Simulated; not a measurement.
# Sn3Mn3Ce3, a composed functional: a self-consistent calculation at fixed positions

Program: an electronic-structure code (development build), plane waves with its own PAW datasets. The cell is a known structure type with other elements put in, at an estimated volume. It was generated, and needn't be a real material.

## Input

Lengths are in Å, energies in eV and positions fractional. Keys for the starting density, mixing and convergence are left out.

```yaml
crystal:
  lattice:
    - [3.857832, 6.681958, 0.0]
    - [-3.857832, 6.681958, 0.0]
    - [0.0, 0.0, 4.661996]
  atoms:
    - { symbol: Sn, position: [0.0, 0.0, 0.0] }
    - { symbol: Sn, position: [0.3333, 0.3334, 0.5] }
    - { symbol: Sn, position: [0.6667, 0.6666, 0.5] }
    - { symbol: Mn, position: [0.7572, 0.2428, 0.5] }
    - { symbol: Mn, position: [0.2428, 0.0, 0.5] }
    - { symbol: Mn, position: [0.0, 0.7572, 0.5] }
    - { symbol: Ce, position: [0.4224, 0.5776, 0.0] }
    - { symbol: Ce, position: [0.5776, 0.0, 0.0] }
    - { symbol: Ce, position: [0.0, 0.4224, 0.0] }
kpoints:
  mp_grid: { grid: [3, 3, 4], shift: [0.0, 0.0, 0.0] }
magnetization:
  spin_polarized: false
scf:
  occupations: { method: fermi_dirac }
  lower_state_search: standard
hamiltonian:
  pseudopotentials: { kind: paw }
  xc: { exchange: r2scan, correlation: pbesol }
basis:
  ecutwfc: 500
```

## Result

- Free energy: -49661.9107 eV per cell, -5517.9901 eV per atom (its zero depends on the PAW datasets)
- Energy extrapolated to zero smearing: -49661.5040 eV per cell
- Valence electrons: 123
- k-points at the start of the run: 12
- Spin: not polarised

Electrons near each atom are the smooth valence density's integral over a sphere (radii in Å: Sn 1.40, Mn 1.40, Ce 1.40). The spheres may overlap, only waves up to 11 Å⁻¹ are summed, and the values aren't ionic charges.

| Atom | Electrons |
|---|---|
| Sn 1 | 12.26 |
| Sn 2 | 12.38 |
| Sn 3 | 12.38 |
| Mn 4 | 13.98 |
| Mn 5 | 13.98 |
| Mn 6 | 13.98 |
| Ce 7 | 9.21 |
| Ce 8 | 9.21 |
| Ce 9 | 9.21 |

Long-wave Fourier components of the smooth valence density, as its integral over the cell times exp(-iG·r), in electrons:

| h k l | d, Å | Re | Im |
|---|---|---|---|
| 0 1 0 | 6.682 | 7.64 | 0.00 |
| 1 1 0 | 6.682 | 7.66 | 0.00 |
| 1 0 0 | 6.682 | 7.66 | 0.00 |
| 0 0 1 | 4.662 | -26.2 | 0.00 |
| 1 2 0 | 3.858 | 11.2 | -11.3 |
| 1 -1 0 | 3.858 | 11.2 | -11.3 |
| 2 1 0 | 3.858 | 11.2 | 11.3 |
| 0 1 1 | 3.823 | 1.96 | 0.00 |
| 0 1 -1 | 3.823 | 1.96 | 0.00 |
| 1 0 1 | 3.823 | 1.95 | 0.00 |
| 1 0 -1 | 3.823 | 1.95 | 0.00 |
| 1 1 1 | 3.823 | 1.95 | 0.00 |
| 1 1 -1 | 3.823 | 1.95 | 0.00 |
| 0 2 0 | 3.341 | 0.22 | 0.00 |

This state isn't known to be the ground state.
